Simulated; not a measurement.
# Ca, r2SCAN: a self-consistent calculation at fixed positions

Program: an electronic-structure code (development build), plane waves with its own PAW datasets. The cell matches entry 9012731 of the Crystallography Open Database, at 0.973 times its volume per atom.

## Input

Lengths are in Å, energies in eV and positions fractional. Keys for the starting density, mixing and convergence are left out.

```yaml
crystal:
  lattice:
    - [0.0, 2.77485791, 2.77485791]
    - [2.77485791, 0.0, 2.77485791]
    - [2.77485791, 2.77485791, 0.0]
  atoms:
    - { symbol: Ca, position: [0.0, 0.0, 0.0] }
kpoints:
  mp_grid: { grid: [6, 6, 6], shift: [0.0, 0.0, 0.0] }
magnetization:
  spin_polarized: false
scf:
  occupations: { method: gaussian, width: 0.014 }
  lower_state_search: "off"
hamiltonian:
  pseudopotentials: { kind: paw }
  xc: r2scan
basis:
  ecutwfc: 500
```

## Result

- Free energy: -1821.6499 eV per cell, -1821.6499 eV per atom (its zero depends on the PAW datasets)
- Energy extrapolated to zero smearing: -1821.6497 eV per cell
- Valence electrons: 10
- k-points at the start of the run: 16
- Spin: not polarised

Electrons near each atom are the smooth valence density's integral over a sphere (radii in Å: Ca 1.40). The spheres may overlap, only waves up to 11 Å⁻¹ are summed, and the values aren't ionic charges.

| Atom | Electrons |
|---|---|
| Ca 1 | 8.30 |

Long-wave Fourier components of the smooth valence density, as its integral over the cell times exp(-iG·r), in electrons:

| h k l | d, Å | Re | Im |
|---|---|---|---|
| 0 0 1 | 3.204 | 5.76 | 0.00 |
| 0 1 0 | 3.204 | 5.76 | 0.00 |
| 1 0 0 | 3.204 | 5.76 | 0.00 |
| 1 1 1 | 3.204 | 5.76 | 0.00 |
| 0 1 1 | 2.775 | 5.25 | 0.00 |
| 1 0 1 | 2.775 | 5.25 | 0.00 |
| 1 1 0 | 2.775 | 5.25 | 0.00 |
| 0 1 -1 | 1.962 | 3.53 | 0.00 |
| 1 0 -1 | 1.962 | 3.53 | 0.00 |
| 1 1 2 | 1.962 | 3.53 | 0.00 |
| 1 2 1 | 1.962 | 3.53 | 0.00 |
| 1 -1 0 | 1.962 | 3.53 | 0.00 |
| 2 1 1 | 1.962 | 3.53 | 0.00 |
| 0 1 2 | 1.673 | 2.62 | 0.00 |

This state isn't known to be the ground state.
